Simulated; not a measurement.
# S2, BLYP: a self-consistent calculation at fixed positions

Program: an electronic-structure code (development build), plane waves with its own PAW datasets. The system is an isolated atom, molecule or cluster in a periodic box.

## Input

Lengths are in Å, energies in eV and positions fractional. Keys for the starting density, mixing and convergence are left out.

```yaml
crystal:
  lattice:
    - [9.375444, 0.0, 0.0]
    - [0.0, 12.052994, 0.0]
    - [0.0, 0.0, 13.613355]
  atoms:
    - { symbol: S, position: [0.835833, 0.348209, 0.208835] }
    - { symbol: S, position: [0.827207, 0.361775, 0.06503] }
kpoints:
  mp_grid: { grid: [1, 1, 1], shift: [0.0, 0.0, 0.0] }
magnetization:
  spin_polarized: false
scf:
  occupations: { method: fermi_dirac, width: 0.0816 }
  lower_state_search: "off"
hamiltonian:
  pseudopotentials: { kind: paw }
  xc: blyp
basis:
  ecutwfc: 420
```

## Result

- Free energy: -1812.0801 eV per cell, -906.0400 eV per atom (its zero depends on the PAW datasets)
- Energy extrapolated to zero smearing: -1811.9670 eV per cell
- Valence electrons: 12
- k-points at the start of the run: 1
- Spin: not polarised

Electrons near each atom are the smooth valence density's integral over a sphere (radii in Å: S 1.32). The spheres may overlap, only waves up to 11 Å⁻¹ are summed, and the values aren't ionic charges.

| Atom | Electrons |
|---|---|
| S 1 | 5.22 |
| S 2 | 5.22 |

Long-wave Fourier components of the smooth valence density, as its integral over the cell times exp(-iG·r), in electrons:

| h k l | d, Å | Re | Im |
|---|---|---|---|
| 0 0 1 | 13.613 | 6.76 | -7.85 |
| 0 1 0 | 12.053 | -6.94 | -8.95 |
| 1 0 0 | 9.375 | 5.35 | 9.52 |
| 0 1 1 | 9.024 | -9.96 | -0.51 |
| 0 1 -1 | 9.024 | 1.91 | -9.39 |
| 1 0 1 | 7.721 | 9.13 | 1.83 |
| 1 0 -1 | 7.721 | -3.26 | 8.98 |
| 1 1 0 | 7.400 | 4.01 | -9.51 |
| 1 -1 0 | 7.400 | -10.2 | -1.51 |
| 0 0 2 | 6.807 | -0.94 | -6.23 |
| 1 1 1 | 6.502 | -4.00 | -8.04 |
| 1 1 -1 | 6.502 | 8.43 | -2.72 |
| 1 -1 1 | 6.502 | -6.51 | 5.63 |
| 1 -1 -1 | 6.502 | -4.90 | -7.77 |

This state isn't known to be the ground state.
